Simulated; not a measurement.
# Si3Sm3Fe3, r2SCAN: a self-consistent calculation at fixed positions

Program: an electronic-structure code (development build), plane waves with its own PAW datasets. The cell is a known structure type with other elements put in, at an estimated volume. It was generated, and needn't be a real material.

## Input

Lengths are in Å, energies in eV and positions fractional. Keys for the starting density, mixing and convergence are left out.

```yaml
crystal:
  lattice:
    - [3.416839, 5.918138, 0.0]
    - [-3.416839, 5.918138, 0.0]
    - [0.0, 0.0, 4.187842]
  atoms:
    - { symbol: Si, position: [0.3333, 0.3334, 0.5] }
    - { symbol: Si, position: [0.6667, 0.6666, 0.5] }
    - { symbol: Si, position: [0.0, 0.0, 0.0] }
    - { symbol: Sm, position: [0.57295, 0.42705, 0.0] }
    - { symbol: Sm, position: [0.42705, 0.0, 0.0] }
    - { symbol: Sm, position: [0.0, 0.57295, 0.0] }
    - { symbol: Fe, position: [0.2437, 0.7563, 0.5] }
    - { symbol: Fe, position: [0.7563, 0.0, 0.5] }
    - { symbol: Fe, position: [0.0, 0.2437, 0.5] }
kpoints:
  mp_grid: { grid: [3, 3, 4], shift: [0.0, 0.0, 0.0] }
magnetization:
  spin_polarized: false
scf:
  occupations: { method: fermi_dirac }
  lower_state_search: standard
hamiltonian:
  pseudopotentials: { kind: paw }
  xc: r2scan
basis:
  ecutwfc: 500
```

## Result

- Free energy: -40133.8651 eV per cell, -4459.3183 eV per atom (its zero depends on the PAW datasets)
- Energy extrapolated to zero smearing: -40133.4148 eV per cell
- Valence electrons: 108
- k-points at the start of the run: 19 (the crystal's symmetry wasn't imposed)
- Spin: not polarised

Electrons near each atom are the smooth valence density's integral over a sphere (radii in Å: Si 1.40, Sm 1.40, Fe 1.40). The spheres may overlap, only waves up to 11 Å⁻¹ are summed, and the values aren't ionic charges.

| Atom | Electrons |
|---|---|
| Si 1 | 3.48 |
| Si 2 | 3.48 |
| Si 3 | 3.31 |
| Sm 4 | 13.78 |
| Sm 5 | 13.78 |
| Sm 6 | 13.78 |
| Fe 7 | 15.46 |
| Fe 8 | 15.46 |
| Fe 9 | 15.46 |

Long-wave Fourier components of the smooth valence density, as its integral over the cell times exp(-iG·r), in electrons:

| h k l | d, Å | Re | Im |
|---|---|---|---|
| 0 1 0 | 5.918 | 5.12 | 0.00 |
| 1 0 0 | 5.918 | 5.13 | 0.00 |
| 1 1 0 | 5.918 | 5.13 | 0.00 |
| 0 0 1 | 4.188 | -8.51 | 0.00 |
| 0 1 1 | 3.418 | -17.9 | 0.00 |
| 0 1 -1 | 3.418 | -17.9 | 0.00 |
| 1 0 1 | 3.418 | -17.9 | 0.00 |
| 1 0 -1 | 3.418 | -17.9 | 0.00 |
| 1 1 1 | 3.418 | -17.9 | 0.00 |
| 1 1 -1 | 3.418 | -17.9 | 0.00 |
| 1 -1 0 | 3.417 | -18.2 | 7.28 |
| 1 2 0 | 3.417 | -18.2 | 7.28 |
| 2 1 0 | 3.417 | -18.2 | -7.28 |
| 0 2 0 | 2.959 | 7.52 | 0.00 |

This state isn't known to be the ground state.
